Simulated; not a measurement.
# Sb4CdIn2, a composed functional: a self-consistent calculation at fixed positions

Program: an electronic-structure code (development build), plane waves with its own PAW datasets. The cell is a known structure type with other elements put in, at an estimated volume. It was generated, and needn't be a real material.

## Input

Lengths are in Å, energies in eV and positions fractional. Keys for the starting density, mixing and convergence are left out.

```yaml
crystal:
  lattice:
    - [0.0, 5.998798, 0.0]
    - [5.998798, 0.0, 0.0]
    - [2.999399, 2.999399, -6.092607]
  atoms:
    - { symbol: Sb, position: [0.375, 0.375, 0.75] }
    - { symbol: Sb, position: [0.625, 0.125, 0.25] }
    - { symbol: Sb, position: [0.875, 0.875, 0.75] }
    - { symbol: Sb, position: [0.125, 0.625, 0.25] }
    - { symbol: Cd, position: [0.0, 0.0, 0.0] }
    - { symbol: In, position: [0.75, 0.25, 0.5] }
    - { symbol: In, position: [0.5, 0.5, 0.0] }
kpoints:
  mp_grid: { grid: [4, 4, 3], shift: [0.0, 0.0, 0.0] }
magnetization:
  spin_polarized: false
scf:
  occupations: { method: fermi_dirac }
  lower_state_search: "off"
hamiltonian:
  pseudopotentials: { kind: paw }
  xc: { exchange: { pbe: 0.76, slater: 0.24 }, correlation: pbe }
basis:
  ecutwfc: 420
```

## Result

- Free energy: -45045.7281 eV per cell, -6435.1040 eV per atom (its zero depends on the PAW datasets)
- Energy extrapolated to zero smearing: -45045.6596 eV per cell
- Valence electrons: 106
- k-points at the start of the run: 26
- Spin: not polarised

Electrons near each atom are the smooth valence density's integral over a sphere (radii in Å: Sb 1.40, Cd 1.40, In 1.40). The spheres may overlap, only waves up to 11 Å⁻¹ are summed, and the values aren't ionic charges.

| Atom | Electrons |
|---|---|
| Sb 1 | 13.22 |
| Sb 2 | 13.22 |
| Sb 3 | 13.22 |
| Sb 4 | 13.22 |
| Cd 5 | 19.08 |
| In 6 | 11.82 |
| In 7 | 11.82 |

Long-wave Fourier components of the smooth valence density, as its integral over the cell times exp(-iG·r), in electrons:

| h k l | d, Å | Re | Im |
|---|---|---|---|
| 0 0 1 | 6.093 | 17.9 | 0.00 |
| 0 1 0 | 5.382 | 6.73 | -10.6 |
| 0 1 1 | 5.382 | 6.73 | 10.6 |
| 1 0 0 | 5.382 | 6.73 | 10.6 |
| 1 0 1 | 5.382 | 6.73 | -10.6 |
| 1 1 1 | 4.242 | 16.1 | 0.00 |
| 1 -1 0 | 4.242 | 16.1 | 0.00 |
| 1 1 0 | 3.481 | 31.7 | 39.6 |
| 1 1 2 | 3.481 | 31.7 | -39.7 |
| 1 -1 1 | 3.481 | 31.7 | 39.6 |
| 1 -1 -1 | 3.481 | 31.7 | -39.6 |
| 0 1 2 | 3.363 | 6.14 | -8.25 |
| 0 1 -1 | 3.363 | 6.13 | 8.25 |
| 1 0 2 | 3.363 | 6.13 | 8.25 |

This state isn't known to be the ground state.
